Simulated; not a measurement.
# SrO6NH3, a composed functional: a self-consistent calculation at fixed positions

Program: an electronic-structure code (development build), plane waves with its own PAW datasets. The cell is a crystal's, with a point defect. It was generated, and needn't be a real material.

## Input

Lengths are in Å, energies in eV and positions fractional. Keys for the starting density, mixing and convergence are left out.

```yaml
crystal:
  lattice:
    - [3.300847, 5.98515, 0.002573]
    - [-3.413403, 6.050134, -0.321328]
    - [0.174539, -0.099169, 3.567852]
  atoms:
    - { symbol: Sr, position: [0.676526, 0.664741, 0.997996] }
    - { symbol: O, position: [0.013302, 0.195986, 0.991816] }
    - { symbol: O, position: [0.185863, 0.819355, 0.010642] }
    - { symbol: O, position: [0.815093, 0.984554, 0.014494] }
    - { symbol: "N", position: [0.002335, 0.999715, 0.986514] }
    - { symbol: O, position: [0.434057, 0.011318, 0.519091] }
    - { symbol: O, position: [0.00422, 0.548727, 0.509957] }
    - { symbol: O, position: [0.549188, 0.457527, 0.474197] }
    - { symbol: H, position: [0.309169, 0.98217, 0.50723] }
    - { symbol: H, position: [0.987324, 0.691038, 0.492562] }
    - { symbol: H, position: [0.702772, 0.297883, 0.51203] }
kpoints:
  mp_grid: { grid: [3, 3, 5], shift: [0.5, 0.5, 0.0] }
magnetization:
  spin_polarized: false
scf:
  occupations: { method: fermi_dirac }
  lower_state_search: "off"
hamiltonian:
  pseudopotentials: { kind: paw }
  xc: { exchange: { slater: 0.32, rpbe: 0.68 }, correlation: pbesol }
basis:
  ecutwfc: 420
```

## Result

- Free energy: -7311.2202 eV per cell, -664.6564 eV per atom (its zero depends on the PAW datasets)
- Energy extrapolated to zero smearing: -7311.0297 eV per cell
- Valence electrons: 54
- k-points at the start of the run: 23
- Spin: not polarised

Electrons near each atom are the smooth valence density's integral over a sphere (radii in Å: Sr 1.40, O 0.95, N 1.02, H 0.66). The spheres may overlap, only waves up to 11 Å⁻¹ are summed, and the values aren't ionic charges.

| Atom | Electrons |
|---|---|
| Sr 1 | 8.00 |
| O 2 | 5.60 |
| O 3 | 5.94 |
| O 4 | 5.72 |
| N 5 | 6.11 |
| O 6 | 5.61 |
| O 7 | 5.67 |
| O 8 | 5.53 |
| H 9 | 1.04 |
| H 10 | 1.13 |
| H 11 | 0.82 |

Long-wave Fourier components of the smooth valence density, as its integral over the cell times exp(-iG·r), in electrons:

| h k l | d, Å | Re | Im |
|---|---|---|---|
| 1 1 0 | 6.010 | 3.76 | -7.08 |
| 0 1 0 | 5.883 | 4.92 | 6.69 |
| 1 0 0 | 5.809 | 5.94 | 5.58 |
| 0 0 1 | 3.552 | 6.94 | 0.00 |
| 1 2 0 | 3.461 | 1.76 | -0.87 |
| 2 1 0 | 3.415 | 1.09 | 1.43 |
| 1 -1 0 | 3.345 | 3.75 | -3.08 |
| 0 1 -1 | 3.201 | 12.3 | 3.84 |
| 1 1 -1 | 3.131 | 10.6 | -2.40 |
| 1 0 1 | 3.111 | 13.0 | 4.98 |
| 2 2 0 | 3.005 | 9.00 | 3.83 |
| 1 1 1 | 2.989 | 11.8 | -5.38 |
| 1 0 -1 | 2.955 | 11.6 | 3.49 |
| 0 2 0 | 2.942 | 10.1 | -3.47 |

This state isn't known to be the ground state.
